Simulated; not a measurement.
# Tl4Cl4O15, PBE: a self-consistent calculation at fixed positions

Program: an electronic-structure code (development build), plane waves with its own PAW datasets. The cell is a crystal's, with a point defect. It was generated, and needn't be a real material.

## Input

Lengths are in Å, energies in eV and positions fractional. Keys for the starting density, mixing and convergence are left out.

```yaml
crystal:
  lattice:
    - [-3.779682, 3.695473, 7.43256]
    - [3.680985, -3.608821, 7.339885]
    - [3.706987, 3.6288, -0.003011]
  atoms:
    - { symbol: Tl, position: [0.250897, 0.247917, 0.996119] }
    - { symbol: Tl, position: [0.255741, 0.746707, 0.500518] }
    - { symbol: Tl, position: [0.750052, 0.250934, 0.505897] }
    - { symbol: Tl, position: [0.750798, 0.751603, 0.006478] }
    - { symbol: Cl, position: [0.999178, 0.006372, 0.985444] }
    - { symbol: Cl, position: [0.004008, 0.492166, 0.505717] }
    - { symbol: Cl, position: [0.502976, 0.999033, 0.497535] }
    - { symbol: Cl, position: [0.505096, 0.498514, 0.010187] }
    - { symbol: O, position: [0.062542, 0.062341, 0.260968] }
    - { symbol: O, position: [0.066486, 0.560244, 0.761918] }
    - { symbol: O, position: [0.564414, 0.062001, 0.7631] }
    - { symbol: O, position: [0.565515, 0.565926, 0.251927] }
    - { symbol: O, position: [0.308498, 0.065238, 0.503588] }
    - { symbol: O, position: [0.318718, 0.555095, 0.003709] }
    - { symbol: O, position: [0.812205, 0.062625, 0.998223] }
    - { symbol: O, position: [0.813527, 0.550458, 0.49997] }
    - { symbol: O, position: [0.05603, 0.064575, 0.750322] }
    - { symbol: O, position: [0.561453, 0.066775, 0.250668] }
    - { symbol: O, position: [0.565002, 0.568485, 0.740874] }
    - { symbol: O, position: [0.055816, 0.30498, 0.50695] }
    - { symbol: O, position: [0.070315, 0.804291, 0.003986] }
    - { symbol: O, position: [0.555788, 0.304873, 0.997309] }
    - { symbol: O, position: [0.5653, 0.809314, 0.485563] }
kpoints:
  mp_grid: { grid: [2, 2, 4], shift: [0.0, 0.5, 0.0] }
magnetization:
  spin_polarized: false
scf:
  occupations: { method: fermi_dirac }
  lower_state_search: "off"
hamiltonian:
  pseudopotentials: { kind: paw }
  xc: pbe
basis:
  ecutwfc: 420
```

## Result

- Free energy: -58567.4328 eV per cell, -2546.4101 eV per atom (its zero depends on the PAW datasets)
- Energy extrapolated to zero smearing: -58567.4327 eV per cell
- Valence electrons: 170
- k-points at the start of the run: 8
- Spin: not polarised

Electrons near each atom are the smooth valence density's integral over a sphere (radii in Å: Tl 1.40, Cl 1.28, O 0.95). The spheres may overlap, only waves up to 11 Å⁻¹ are summed, and the values aren't ionic charges.

| Atom | Electrons |
|---|---|
| Tl 1 | 11.10 |
| Tl 2 | 11.10 |
| Tl 3 | 11.11 |
| Tl 4 | 11.10 |
| Cl 5 | 8.31 |
| Cl 6 | 7.62 |
| Cl 7 | 8.09 |
| Cl 8 | 8.13 |
| O 9 | 5.55 |
| O 10 | 5.61 |
| O 11 | 5.57 |
| O 12 | 5.67 |
| O 13 | 5.55 |
| O 14 | 5.64 |
| O 15 | 5.63 |
| O 16 | 5.62 |
| O 17 | 5.80 |
| O 18 | 5.66 |
| O 19 | 5.53 |
| O 20 | 5.68 |
| O 21 | 5.52 |
| O 22 | 5.59 |
| O 23 | 5.63 |

Long-wave Fourier components of the smooth valence density, as its integral over the cell times exp(-iG·r), in electrons:

| h k l | d, Å | Re | Im |
|---|---|---|---|
| 1 0 0 | 8.596 | -5.71 | 2.58 |
| 0 1 0 | 8.454 | 5.10 | -3.54 |
| 1 1 0 | 7.385 | 4.16 | -4.96 |
| 1 -1 0 | 5.219 | 5.23 | 1.39 |
| 0 0 1 | 5.186 | -0.02 | 5.67 |
| 2 1 0 | 4.484 | 2.95 | -5.97 |
| 1 0 -1 | 4.476 | -2.70 | -6.69 |
| 0 1 1 | 4.454 | 0.28 | -4.18 |
| 1 2 0 | 4.423 | -1.83 | 5.76 |
| 1 0 1 | 4.406 | 1.82 | 5.76 |
| 0 1 -1 | 4.388 | 0.74 | 4.80 |
| 2 0 0 | 4.298 | 6.83 | -25.3 |
| 1 1 -1 | 4.246 | 12.2 | 34.4 |
| 1 1 1 | 4.243 | 4.71 | 28.3 |

This state isn't known to be the ground state.
